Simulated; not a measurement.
# Te2Yb2, PBE +U: a self-consistent calculation at fixed positions

Program: an electronic-structure code (development build), plane waves with its own PAW datasets. The cell matches entry 1540129 of the Crystallography Open Database, at 1.042 times its volume per atom.

## Input

Lengths are in Å, energies in eV and positions fractional. Keys for the starting density, mixing and convergence are left out.

```yaml
crystal:
  lattice:
    - [3.22655988, 3.22655988, 6.45311977]
    - [-3.22655988, 3.22655988, 0.0]
    - [3.22655988, 3.22655988, 0.0]
  atoms:
    - { symbol: Te, position: [0.0, 0.0, 0.0] }
    - { symbol: Te, position: [0.5, 0.5, 0.0] }
    - { symbol: Yb, position: [0.0, 0.5, 0.5] }
    - { symbol: Yb, position: [0.5, 0.0, 0.5] }
kpoints:
  mp_grid: { grid: [3, 4, 5], shift: [0.5, 0.5, 0.5] }
magnetization:
  spin_polarized: true
scf:
  occupations: { method: fermi_dirac }
hamiltonian:
  pseudopotentials: { kind: paw }
  xc: pbe
  hubbard:
    projectors: all-electron-ortho-atomic
    sites: [{ species: Yb, l: f, u_eff: 4.37 }]
basis:
  ecutwfc: 420
```

## Result

- Free energy: -41555.6848 eV per cell, -10388.9212 eV per atom (its zero depends on the PAW datasets)
- Energy extrapolated to zero smearing: -41555.6845 eV per cell
- Valence electrons: 80
- k-points at the start of the run: 16
- Spin: collinear, with every site's spin moment under 0.01 μB

Electrons near each atom are the smooth valence density's integral over a sphere (radii in Å: Te 1.40, Yb 1.40). The spheres may overlap, only waves up to 11 Å⁻¹ are summed, and the values aren't ionic charges.

| Atom | Electrons |
|---|---|
| Te 1 | 14.23 |
| Te 2 | 14.23 |
| Yb 3 | 22.03 |
| Yb 4 | 22.03 |

Long-wave Fourier components of the smooth valence density, as its integral over the cell times exp(-iG·r), in electrons:

| h k l | d, Å | Re | Im |
|---|---|---|---|
| 0 0 1 | 3.726 | -14.5 | 0.00 |
| 1 1 0 | 3.726 | -14.5 | 0.00 |
| 1 -1 0 | 3.726 | -14.5 | 0.00 |
| 2 0 1 | 3.726 | -14.5 | 0.00 |
| 2 0 0 | 3.227 | 54.5 | 0.00 |
| 1 1 1 | 3.227 | 54.5 | 0.00 |
| 1 -1 1 | 3.227 | 54.5 | 0.00 |
| 1 1 -1 | 2.281 | 41.4 | 0.00 |
| 1 -1 -1 | 2.281 | 41.4 | 0.00 |
| 3 1 1 | 2.281 | 41.4 | 0.00 |
| 3 -1 1 | 2.281 | 41.4 | 0.00 |
| 0 2 0 | 2.281 | 41.4 | 0.00 |
| 2 0 2 | 2.281 | 41.4 | 0.00 |
| 2 0 -1 | 1.946 | -12.0 | 0.00 |

This state isn't known to be the ground state.
